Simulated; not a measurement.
# ErSb, HSE06: a self-consistent calculation at fixed positions

Program: an electronic-structure code (development build), plane waves with its own PAW datasets. The cell is a known structure type with other elements put in, at an estimated volume. It was generated, and needn't be a real material.

## Input

Lengths are in Å, energies in eV and positions fractional. Keys for the starting density, mixing and convergence are left out.

```yaml
crystal:
  lattice:
    - [0.0, 3.112735, 3.112735]
    - [3.112735, 0.0, 3.112735]
    - [3.112735, 3.112735, 0.0]
  atoms:
    - { symbol: Er, position: [0.0, 0.0, 0.0], spin: 3.0 }
    - { symbol: Sb, position: [0.5, 0.5, 0.5] }
kpoints:
  mp_grid: { grid: [5, 5, 5], shift: [0, 0, 0] }
magnetization:
  spin_polarized: true
scf:
  occupations: { method: gaussian, width: 0.0527 }
hamiltonian:
  pseudopotentials: { kind: paw }
  xc: hse06
basis:
  ecutwfc: 420
```

## Result

- Free energy: -18578.5649 eV per cell, -9289.2824 eV per atom (its zero depends on the PAW datasets)
- Energy extrapolated to zero smearing: -18578.5649 eV per cell
- Valence electrons: 37
- k-points at the start of the run: 10
- Spin: collinear
- Total spin moment of the cell: about 3.0 μB

Electrons near each atom are the smooth valence density's integral over a sphere (radii in Å: Er 1.40, Sb 1.40). The spheres may overlap, only waves up to 11 Å⁻¹ are summed, and the values aren't ionic charges. The spin moments are the program's own, from other spheres that don't overlap.

| Atom | Electrons | Spin moment, μB |
|---|---|---|
| Er 1 | 19.67 | 3.03 |
| Sb 2 | 13.32 | -0.03 |

Long-wave Fourier components of the smooth valence density, as its integral over the cell times exp(-iG·r), in electrons:

| h k l | d, Å | Re | Im |
|---|---|---|---|
| 0 0 1 | 3.594 | 5.59 | 0.00 |
| 0 1 0 | 3.594 | 5.59 | 0.00 |
| 1 0 0 | 3.594 | 5.59 | 0.00 |
| 1 1 1 | 3.594 | 5.59 | 0.00 |
| 0 1 1 | 3.113 | 23.8 | 0.00 |
| 1 0 1 | 3.113 | 23.8 | 0.00 |
| 1 1 0 | 3.113 | 23.8 | 0.00 |
| 0 1 -1 | 2.201 | 17.7 | 0.00 |
| 1 0 -1 | 2.201 | 17.7 | 0.00 |
| 1 1 2 | 2.201 | 17.7 | 0.00 |
| 1 2 1 | 2.201 | 17.7 | 0.00 |
| 1 -1 0 | 2.201 | 17.7 | 0.00 |
| 2 1 1 | 2.201 | 17.7 | 0.00 |
| 0 1 2 | 1.877 | 4.07 | 0.00 |

This state isn't known to be the ground state. A hybrid can settle in a wrong state on a partly filled d or f shell, so these values are doubtful.
